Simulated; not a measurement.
# Al2CdAgTe4, r2SCAN: a self-consistent calculation at fixed positions

Program: an electronic-structure code (development build), plane waves with its own PAW datasets. The cell is a crystal's, with a point defect. It was generated, and needn't be a real material.

## Input

Lengths are in Å, energies in eV and positions fractional. Keys for the starting density, mixing and convergence are left out.

```yaml
crystal:
  lattice:
    - [0.106421, 6.479499, 0.055803]
    - [6.361016, 0.106421, 0.022887]
    - [3.212216, 3.240533, -5.869188]
  atoms:
    - { symbol: Al, position: [0.499349, 0.505466, 0.983433] }
    - { symbol: Al, position: [0.243294, 0.773744, 0.485282] }
    - { symbol: Cd, position: [0.04529, 0.004233, 0.01648] }
    - { symbol: Ag, position: [0.71053, 0.216196, 0.53778] }
    - { symbol: Te, position: [0.365384, 0.399392, 0.757413] }
    - { symbol: Te, position: [0.610538, 0.171068, 0.269587] }
    - { symbol: Te, position: [0.883255, 0.834656, 0.774228] }
    - { symbol: Te, position: [0.138702, 0.614952, 0.229561] }
kpoints:
  mp_grid: { grid: [3, 3, 3], shift: [0.5, 0.0, 0.0] }
magnetization:
  spin_polarized: false
scf:
  occupations: { method: fermi_dirac, width: 0.0439 }
  lower_state_search: "off"
hamiltonian:
  pseudopotentials: { kind: paw }
  xc: r2scan
basis:
  ecutwfc: 500
```

## Result

- Free energy: -44933.4516 eV per cell, -5616.6814 eV per atom (its zero depends on the PAW datasets)
- Energy extrapolated to zero smearing: -44933.4359 eV per cell
- Valence electrons: 109
- k-points at the start of the run: 14
- Spin: not polarised

Electrons near each atom are the smooth valence density's integral over a sphere (radii in Å: Al 1.40, Cd 1.40, Ag 1.40, Te 1.40). The spheres may overlap, only waves up to 11 Å⁻¹ are summed, and the values aren't ionic charges.

| Atom | Electrons |
|---|---|
| Al 1 | 2.15 |
| Al 2 | 1.93 |
| Cd 3 | 18.83 |
| Ag 4 | 18.17 |
| Te 5 | 14.31 |
| Te 6 | 14.25 |
| Te 7 | 14.23 |
| Te 8 | 14.29 |

Long-wave Fourier components of the smooth valence density, as its integral over the cell times exp(-iG·r), in electrons:

| h k l | d, Å | Re | Im |
|---|---|---|---|
| 0 0 1 | 5.908 | 3.98 | 2.15 |
| 1 0 0 | 5.721 | 10.4 | 6.78 |
| 1 0 1 | 5.638 | 17.4 | -20.6 |
| 0 1 0 | 5.615 | 11.8 | -14.3 |
| 0 1 1 | 5.583 | 7.88 | 16.1 |
| 1 1 1 | 4.614 | -0.84 | -11.5 |
| 1 -1 0 | 4.464 | 0.36 | -8.74 |
| 1 1 0 | 3.667 | 30.1 | 45.1 |
| 1 1 2 | 3.606 | 23.6 | -49.2 |
| 1 -1 -1 | 3.574 | 33.2 | -39.4 |
| 1 -1 1 | 3.549 | 29.6 | 33.7 |
| 1 0 -1 | 3.391 | 23.1 | -17.2 |
| 0 1 -1 | 3.358 | 11.3 | 16.2 |
| 1 0 2 | 3.340 | 11.1 | 6.01 |

This state isn't known to be the ground state.
